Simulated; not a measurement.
# RhMn3N, PBEsol: a self-consistent calculation at fixed positions

Program: an electronic-structure code (development build), plane waves with its own PAW datasets. The cell matches entry 1009048 of the Crystallography Open Database, at 1.023 times its volume per atom.

## Input

Lengths are in Å, energies in eV and positions fractional. Keys for the starting density, mixing and convergence are left out.

```yaml
crystal:
  lattice:
    - [3.968182, 0.0, 0.0]
    - [0.0, 3.968182, 0.0]
    - [0.0, 0.0, 3.968182]
  atoms:
    - { symbol: Rh, position: [0.0, 0.0, 0.0] }
    - { symbol: Mn, position: [0.0, 0.5, 0.5] }
    - { symbol: Mn, position: [0.5, 0.0, 0.5] }
    - { symbol: Mn, position: [0.5, 0.5, 0.0] }
    - { symbol: "N", position: [0.5, 0.5, 0.5] }
kpoints:
  mp_grid: { grid: [5, 5, 5], shift: [0.0, 0.0, 0.0] }
magnetization:
  spin_polarized: false
scf:
  occupations: { method: fermi_dirac }
  lower_state_search: "off"
hamiltonian:
  pseudopotentials: { kind: paw }
  xc: pbesol
basis:
  ecutwfc: 420
```

## Result

- Free energy: -18323.0803 eV per cell, -3664.6161 eV per atom (its zero depends on the PAW datasets)
- Energy extrapolated to zero smearing: -18322.9343 eV per cell
- Valence electrons: 67
- k-points at the start of the run: 10
- Spin: not polarised

Electrons near each atom are the smooth valence density's integral over a sphere (radii in Å: Rh 1.40, Mn 1.40, N 1.02). The spheres may overlap, only waves up to 11 Å⁻¹ are summed, and the values aren't ionic charges.

| Atom | Electrons |
|---|---|
| Rh 1 | 16.08 |
| Mn 2 | 14.78 |
| Mn 3 | 14.78 |
| Mn 4 | 14.78 |
| N 5 | 5.04 |

Long-wave Fourier components of the smooth valence density, as its integral over the cell times exp(-iG·r), in electrons:

| h k l | d, Å | Re | Im |
|---|---|---|---|
| 0 0 1 | 3.968 | -2.94 | 0.00 |
| 0 1 0 | 3.968 | -2.94 | 0.00 |
| 1 0 0 | 3.968 | -2.94 | 0.00 |
| 0 1 1 | 2.806 | 3.19 | 0.00 |
| 0 1 -1 | 2.806 | 3.19 | 0.00 |
| 1 0 1 | 2.806 | 3.19 | 0.00 |
| 1 0 -1 | 2.806 | 3.19 | 0.00 |
| 1 1 0 | 2.806 | 3.19 | 0.00 |
| 1 -1 0 | 2.806 | 3.19 | 0.00 |
| 1 1 1 | 2.291 | 30.9 | 0.00 |
| 1 1 -1 | 2.291 | 30.9 | 0.00 |
| 1 -1 1 | 2.291 | 30.9 | 0.00 |
| 1 -1 -1 | 2.291 | 30.9 | 0.00 |
| 0 0 2 | 1.984 | 30.7 | 0.00 |

This state isn't known to be the ground state.
